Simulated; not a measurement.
# KAg2PS4, LDA: a self-consistent calculation at fixed positions

Program: an electronic-structure code (development build), plane waves with its own PAW datasets. The cell is strained, with displaced atoms. It was generated, and needn't be a real material.

## Input

Lengths are in Å, energies in eV and positions fractional. Keys for the starting density, mixing and convergence are left out.

```yaml
crystal:
  lattice:
    - [-3.010294, 2.935894, 3.821125]
    - [3.11138, -3.336706, 4.229504]
    - [3.125358, 3.45177, -4.147253]
  atoms:
    - { symbol: K, position: [0.511172, 0.498685, 0.022879] }
    - { symbol: Ag, position: [0.732355, 0.26035, 0.496726] }
    - { symbol: Ag, position: [0.239366, 0.762322, 0.504858] }
    - { symbol: P, position: [0.023164, 0.029171, 0.015643] }
    - { symbol: S, position: [0.310824, 0.307782, 0.352274] }
    - { symbol: S, position: [0.678333, 0.040326, 0.025811] }
    - { symbol: S, position: [0.951381, 0.945906, 0.625704] }
    - { symbol: S, position: [0.030119, 0.676522, 0.97841] }
kpoints:
  mp_grid: { grid: [4, 4, 4], shift: [0.5, 0.5, 0.0] }
magnetization:
  spin_polarized: false
scf:
  occupations: { method: cold, width: 0.2727 }
  lower_state_search: "off"
hamiltonian:
  pseudopotentials: { kind: paw }
  xc: lda
basis:
  ecutwfc: 420
```

## Result

- Free energy: -20618.6508 eV per cell, -2577.3313 eV per atom (its zero depends on the PAW datasets)
- Energy extrapolated to zero smearing: -20618.6508 eV per cell
- Valence electrons: 76
- k-points at the start of the run: 32
- Spin: not polarised

Electrons near each atom are the smooth valence density's integral over a sphere (radii in Å: K 1.40, Ag 1.40, P 1.39, S 1.32). The spheres may overlap, only waves up to 11 Å⁻¹ are summed, and the values aren't ionic charges.

| Atom | Electrons |
|---|---|
| K 1 | 7.89 |
| Ag 2 | 18.30 |
| Ag 3 | 18.17 |
| P 4 | 6.24 |
| S 5 | 5.99 |
| S 6 | 5.62 |
| S 7 | 5.61 |
| S 8 | 5.50 |

Long-wave Fourier components of the smooth valence density, as the integral over the cell of the density times exp(-iG·r), in electrons:

| h k l | d, Å | Re | Im |
|---|---|---|---|
| 0 1 -1 | 5.248 | 2.56 | -0.36 |
| 0 1 0 | 4.990 | 1.44 | -0.43 |
| 1 0 -1 | 4.854 | 0.06 | -1.25 |
| 1 0 0 | 4.754 | 0.56 | 0.35 |
| 0 0 1 | 4.539 | -18.7 | -1.61 |
| 1 -1 0 | 4.368 | -18.0 | -5.67 |
| 1 1 -1 | 4.009 | -23.6 | -0.91 |
| 1 -1 1 | 3.180 | 26.4 | 2.56 |
| 1 -1 -1 | 3.116 | 24.8 | 5.13 |
| 0 2 -1 | 3.095 | 32.4 | -11.6 |
| 1 1 -2 | 3.085 | 31.8 | 10.4 |
| 1 1 0 | 2.931 | 30.1 | 7.66 |
| 2 0 -1 | 2.830 | 30.1 | -3.73 |
| 0 1 -2 | 2.779 | -4.94 | 4.81 |

This state isn't known to be the ground state.
